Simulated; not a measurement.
# Cd2Au2S4Br2, r2SCAN: a self-consistent calculation at fixed positions

Program: an electronic-structure code (development build), plane waves with its own PAW datasets. The cell is a known structure type with other elements put in, at an estimated volume. It was generated, and needn't be a real material.

## Input

Lengths are in Å, energies in eV and positions fractional. Keys for the starting density, mixing and convergence are left out.

```yaml
crystal:
  lattice:
    - [6.349483, 0.0, 0.0]
    - [3.174741, -6.777906, 0.0]
    - [0.0, 0.0, -5.822489]
  atoms:
    - { symbol: Cd, position: [0.75, 0.0, 0.5] }
    - { symbol: Cd, position: [0.25, 0.0, 0.5] }
    - { symbol: Au, position: [0.5, 0.0, 0.0] }
    - { symbol: Au, position: [0.0, 0.0, 0.0] }
    - { symbol: S, position: [0.6087, 0.7826, 0.7119] }
    - { symbol: S, position: [0.8913, 0.2174, 0.7119] }
    - { symbol: S, position: [0.3913, 0.2174, 0.2881] }
    - { symbol: S, position: [0.1087, 0.7826, 0.2881] }
    - { symbol: Br, position: [0.25, 0.5, 0.7719] }
    - { symbol: Br, position: [0.75, 0.5, 0.2281] }
kpoints:
  mp_grid: { grid: [3, 3, 3], shift: [0.0, 0.0, 0.5] }
magnetization:
  spin_polarized: false
scf:
  occupations: { method: fermi_dirac }
  lower_state_search: "off"
hamiltonian:
  pseudopotentials: { kind: paw }
  xc: r2scan
basis:
  ecutwfc: 500
```

## Result

- Free energy: -52071.7264 eV per cell, -5207.1726 eV per atom (its zero depends on the PAW datasets)
- Energy extrapolated to zero smearing: -52071.5336 eV per cell
- Valence electrons: 116
- k-points at the start of the run: 8
- Spin: not polarised

Electrons near each atom are the smooth valence density's integral over a sphere (radii in Å: Cd 1.40, Au 1.40, S 1.32, Br 1.40). The spheres may overlap, only waves up to 11 Å⁻¹ are summed, and the values aren't ionic charges.

| Atom | Electrons |
|---|---|
| Cd 1 | 18.86 |
| Cd 2 | 18.86 |
| Au 3 | 18.02 |
| Au 4 | 18.02 |
| S 5 | 5.37 |
| S 6 | 5.37 |
| S 7 | 5.37 |
| S 8 | 5.37 |
| Br 9 | 5.85 |
| Br 10 | 5.85 |

Long-wave Fourier components of the smooth valence density, as its integral over the cell times exp(-iG·r), in electrons:

| h k l | d, Å | Re | Im |
|---|---|---|---|
| 0 1 0 | 6.778 | 62.6 | 0.00 |
| 0 0 1 | 5.822 | -5.32 | 0.00 |
| 0 1 1 | 4.417 | -4.73 | 0.00 |
| 0 1 -1 | 4.417 | -4.73 | 0.00 |
| 1 0 1 | 4.091 | -0.70 | 0.00 |
| 1 0 -1 | 4.091 | 0.70 | 0.00 |
| 1 1 1 | 4.091 | 0.70 | 0.00 |
| 1 1 -1 | 4.091 | -0.70 | 0.00 |
| 0 2 0 | 3.389 | 50.3 | 0.00 |
| 2 1 0 | 3.175 | 14.0 | 0.00 |
| 1 2 1 | 3.112 | 15.5 | 0.00 |
| 1 2 -1 | 3.112 | -15.5 | 0.00 |
| 1 -1 1 | 3.112 | -15.5 | 0.00 |
| 1 -1 -1 | 3.112 | 15.5 | 0.00 |

This state isn't known to be the ground state.
